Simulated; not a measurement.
# Y2Lu2S6, HSE06: a self-consistent calculation at fixed positions

Program: an electronic-structure code (development build), plane waves with its own PAW datasets. The cell is a known structure type with other elements put in, then strained and with its atoms displaced. It was generated, and needn't be a real material.

## Input

Lengths are in Å, energies in eV and positions fractional. Keys for the starting density, mixing and convergence are left out.

```yaml
crystal:
  lattice:
    - [3.86142, 0.067923, -0.050807]
    - [1.820174, -6.481286, 0.164364]
    - [0.125387, 0.28778, -9.705439]
  atoms:
    - { symbol: "Y", position: [0.745388, 0.508673, 0.755615] }
    - { symbol: "Y", position: [0.25165, 0.487656, 0.248342] }
    - { symbol: Lu, position: [0.007678, 0.991411, 0.993087] }
    - { symbol: Lu, position: [0.989724, 0.001723, 0.502892] }
    - { symbol: S, position: [0.355408, 0.283392, 0.93802] }
    - { symbol: S, position: [0.632103, 0.710888, 0.430993] }
    - { symbol: S, position: [0.655372, 0.716052, 0.061375] }
    - { symbol: S, position: [0.351561, 0.275934, 0.565203] }
    - { symbol: S, position: [0.098044, 0.82995, 0.750519] }
    - { symbol: S, position: [0.919046, 0.173981, 0.252717] }
kpoints:
  mp_grid: { grid: [4, 2, 1], shift: [0, 0, 0] }
magnetization:
  spin_polarized: false
scf:
  occupations: { method: fermi_dirac }
hamiltonian:
  pseudopotentials: { kind: paw }
  xc: hse06
basis:
  ecutwfc: 420
```

## Result

The hybrid ran on the mesh above. Its free energy and density were then corrected to a 5×3×2 mesh, by adding the change that a PBE run showed between the two meshes.

- Free energy: -42603.4283 eV per cell, -4260.3428 eV per atom (its zero depends on the PAW datasets)
- Valence electrons: 108
- k-points at the start of the run: 6
- Spin: not polarised

Electrons near each atom are the smooth valence density's integral over a sphere (radii in Å: Y 1.40, Lu 1.40, S 1.32). The spheres may overlap, only waves up to 11 Å⁻¹ are summed, and the values aren't ionic charges.

| Atom | Electrons |
|---|---|
| Y 1 | 8.56 |
| Y 2 | 8.58 |
| Lu 3 | 22.79 |
| Lu 4 | 22.75 |
| S 5 | 5.34 |
| S 6 | 5.36 |
| S 7 | 5.35 |
| S 8 | 5.38 |
| S 9 | 5.47 |
| S 10 | 5.42 |

Long-wave Fourier components of the smooth valence density, as its integral over the cell times exp(-iG·r), in electrons:

| h k l | d, Å | Re | Im |
|---|---|---|---|
| 0 0 1 | 9.691 | 0.54 | 1.33 |
| 0 1 0 | 6.504 | 27.9 | 0.60 |
| 0 1 -1 | 5.552 | 1.75 | 0.00 |
| 0 1 1 | 5.261 | -2.76 | 3.20 |
| 0 0 2 | 4.845 | 29.9 | 1.83 |
| 0 1 -2 | 3.998 | 47.0 | 0.45 |
| 0 1 2 | 3.782 | 45.0 | 1.35 |
| 1 0 0 | 3.734 | 35.0 | -0.12 |
| 1 1 0 | 3.666 | 34.1 | 0.43 |
| 1 0 1 | 3.532 | -3.88 | -0.70 |
| 1 0 -1 | 3.438 | 4.30 | -2.51 |
| 1 1 1 | 3.437 | 4.12 | 0.97 |
| 1 1 -1 | 3.421 | -4.78 | -2.02 |
| 0 2 0 | 3.252 | 32.2 | 1.41 |

This state isn't known to be the ground state.
